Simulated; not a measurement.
# Pd2USi2, PBE +U: a self-consistent calculation at fixed positions

Program: an electronic-structure code (development build), plane waves with its own PAW datasets. The cell matches entry 1538715 of the Crystallography Open Database, at 1.007 times its volume per atom.

## Input

Lengths are in Å, energies in eV and positions fractional. Keys for the starting density, mixing and convergence are left out.

```yaml
crystal:
  lattice:
    - [-2.0493754, 2.0493754, 5.03748401]
    - [2.0493754, -2.0493754, 5.03748401]
    - [2.0493754, 2.0493754, -5.03748401]
  atoms:
    - { symbol: Pd, position: [0.75, 0.25, 0.5] }
    - { symbol: Pd, position: [0.25, 0.75, 0.5] }
    - { symbol: U, position: [0.0, 0.0, 0.0] }
    - { symbol: Si, position: [0.375, 0.375, 0.0] }
    - { symbol: Si, position: [0.625, 0.625, 0.0] }
kpoints:
  mp_grid: { grid: [5, 5, 6], shift: [0.0, 0.0, 0.5] }
magnetization:
  spin_polarized: true
scf:
  occupations: { method: methfessel_paxton, width: 0.1878 }
hamiltonian:
  pseudopotentials: { kind: paw }
  xc: pbe
  hubbard:
    projectors: all-electron-ortho-atomic
    sites: [{ species: U, l: f, u_eff: 6.36 }]
basis:
  ecutwfc: 420
```

## Result

- Free energy: -29309.0756 eV per cell, -5861.8151 eV per atom (its zero depends on the PAW datasets)
- Energy extrapolated to zero smearing: -29309.0754 eV per cell
- Valence electrons: 58
- k-points at the start of the run: 45
- Spin: collinear
- Total spin moment of the cell: about 3.0 μB

Electrons near each atom are the smooth valence density's integral over a sphere (radii in Å: Pd 1.40, U 1.40, Si 1.40). The spheres may overlap, only waves up to 11 Å⁻¹ are summed, and the values aren't ionic charges. The spin moments are the program's own, from other spheres that don't overlap.

| Atom | Electrons | Spin moment, μB |
|---|---|---|
| Pd 1 | 17.70 | 0.01 |
| Pd 2 | 17.70 | 0.01 |
| U 3 | 10.94 | 2.75 |
| Si 4 | 3.81 | -0.01 |
| Si 5 | 3.81 | -0.01 |

Eigenvalues of the Hubbard occupation matrices (spin up; spin down):

- U 3 5f: 0.01 0.01 0.01 0.01 0.96 0.96 0.97; 0.01 0.01 0.01 0.01 0.01 0.01 0.01

Long-wave Fourier components of the smooth valence density, as the integral over the cell of the density times exp(-iG·r), in electrons:

| h k l | d, Å | Re | Im |
|---|---|---|---|
| 1 1 -1 | 5.037 | -20.7 | 0.00 |
| 0 1 0 | 3.797 | 5.05 | 0.00 |
| 0 1 -1 | 3.797 | 5.05 | 0.00 |
| 1 0 0 | 3.797 | 5.05 | 0.00 |
| 1 0 -1 | 3.797 | 5.05 | 0.00 |
| 0 0 1 | 2.898 | -15.5 | 0.00 |
| 1 -1 0 | 2.898 | -15.5 | 0.00 |
| 1 2 -2 | 2.598 | 5.21 | 0.00 |
| 1 2 -1 | 2.598 | 5.20 | 0.00 |
| 2 1 -2 | 2.598 | 5.21 | 0.00 |
| 2 1 -1 | 2.598 | 5.20 | 0.00 |
| 2 2 -2 | 2.519 | 22.6 | 0.00 |
| 0 2 -1 | 2.512 | 23.8 | 0.00 |
| 1 1 0 | 2.512 | 23.8 | 0.00 |

This state isn't known to be the ground state. An open f shell has many self-consistent states, and a run often ends in a higher one.
